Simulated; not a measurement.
# Y2Ta2Ge8, r2SCAN: a self-consistent calculation at fixed positions

Program: an electronic-structure code (development build), plane waves with its own PAW datasets. The cell is a known structure type with other elements put in, at an estimated volume. It was generated, and needn't be a real material.

## Input

Lengths are in Å, energies in eV and positions fractional. Keys for the starting density, mixing and convergence are left out.

```yaml
crystal:
  lattice:
    - [6.11018, 0.0, 0.0]
    - [0.0, 6.293762, 0.0]
    - [-0.661763, 0.0, 5.862817]
  atoms:
    - { symbol: "Y", position: [0.25, 0.7694, 0.0] }
    - { symbol: "Y", position: [0.75, 0.2306, 0.0] }
    - { symbol: Ta, position: [0.25, 0.3056, 0.5] }
    - { symbol: Ta, position: [0.75, 0.6944, 0.5] }
    - { symbol: Ge, position: [0.49, 0.462, 0.266] }
    - { symbol: Ge, position: [0.01, 0.462, 0.734] }
    - { symbol: Ge, position: [0.51, 0.538, 0.734] }
    - { symbol: Ge, position: [0.99, 0.538, 0.266] }
    - { symbol: Ge, position: [0.081, 0.069, 0.258] }
    - { symbol: Ge, position: [0.419, 0.069, 0.742] }
    - { symbol: Ge, position: [0.919, 0.931, 0.742] }
    - { symbol: Ge, position: [0.581, 0.931, 0.258] }
kpoints:
  mp_grid: { grid: [3, 3, 3], shift: [0.0, 0.5, 0.0] }
magnetization:
  spin_polarized: false
scf:
  occupations: { method: fermi_dirac }
  lower_state_search: "off"
hamiltonian:
  pseudopotentials: { kind: paw }
  xc: r2scan
basis:
  ecutwfc: 500
```

## Result

- Free energy: -62020.2273 eV per cell, -5168.3523 eV per atom (its zero depends on the PAW datasets)
- Energy extrapolated to zero smearing: -62020.1130 eV per cell
- Valence electrons: 160
- k-points at the start of the run: 10
- Spin: not polarised

Electrons near each atom are the smooth valence density's integral over a sphere (radii in Å: Y 1.40, Ta 1.40, Ge 1.40). The spheres may overlap, only waves up to 11 Å⁻¹ are summed, and the values aren't ionic charges.

| Atom | Electrons |
|---|---|
| Y 1 | 9.32 |
| Y 2 | 9.32 |
| Ta 3 | 12.10 |
| Ta 4 | 12.10 |
| Ge 5 | 13.36 |
| Ge 6 | 13.36 |
| Ge 7 | 13.36 |
| Ge 8 | 13.36 |
| Ge 9 | 13.32 |
| Ge 10 | 13.32 |
| Ge 11 | 13.32 |
| Ge 12 | 13.32 |

Long-wave Fourier components of the smooth valence density, as its integral over the cell times exp(-iG·r), in electrons:

| h k l | d, Å | Re | Im |
|---|---|---|---|
| 0 1 0 | 6.294 | -8.52 | 0.00 |
| 0 0 1 | 5.863 | -11.5 | 0.00 |
| 1 1 0 | 4.370 | -12.8 | 0.00 |
| 1 -1 0 | 4.370 | 12.8 | 0.00 |
| 0 1 1 | 4.290 | 10.5 | 0.00 |
| 0 1 -1 | 4.290 | 10.5 | 0.00 |
| 1 1 -1 | 3.647 | 34.2 | 0.00 |
| 1 -1 -1 | 3.647 | -34.2 | 0.00 |
| 1 1 1 | 3.376 | 21.1 | 0.00 |
| 1 -1 1 | 3.376 | -21.1 | 0.00 |
| 0 2 0 | 3.147 | 39.5 | 0.00 |
| 2 0 0 | 3.036 | 35.0 | 0.00 |
| 0 0 2 | 2.931 | -52.3 | 0.00 |
| 2 0 -1 | 2.829 | 25.1 | 0.00 |

This state isn't known to be the ground state.
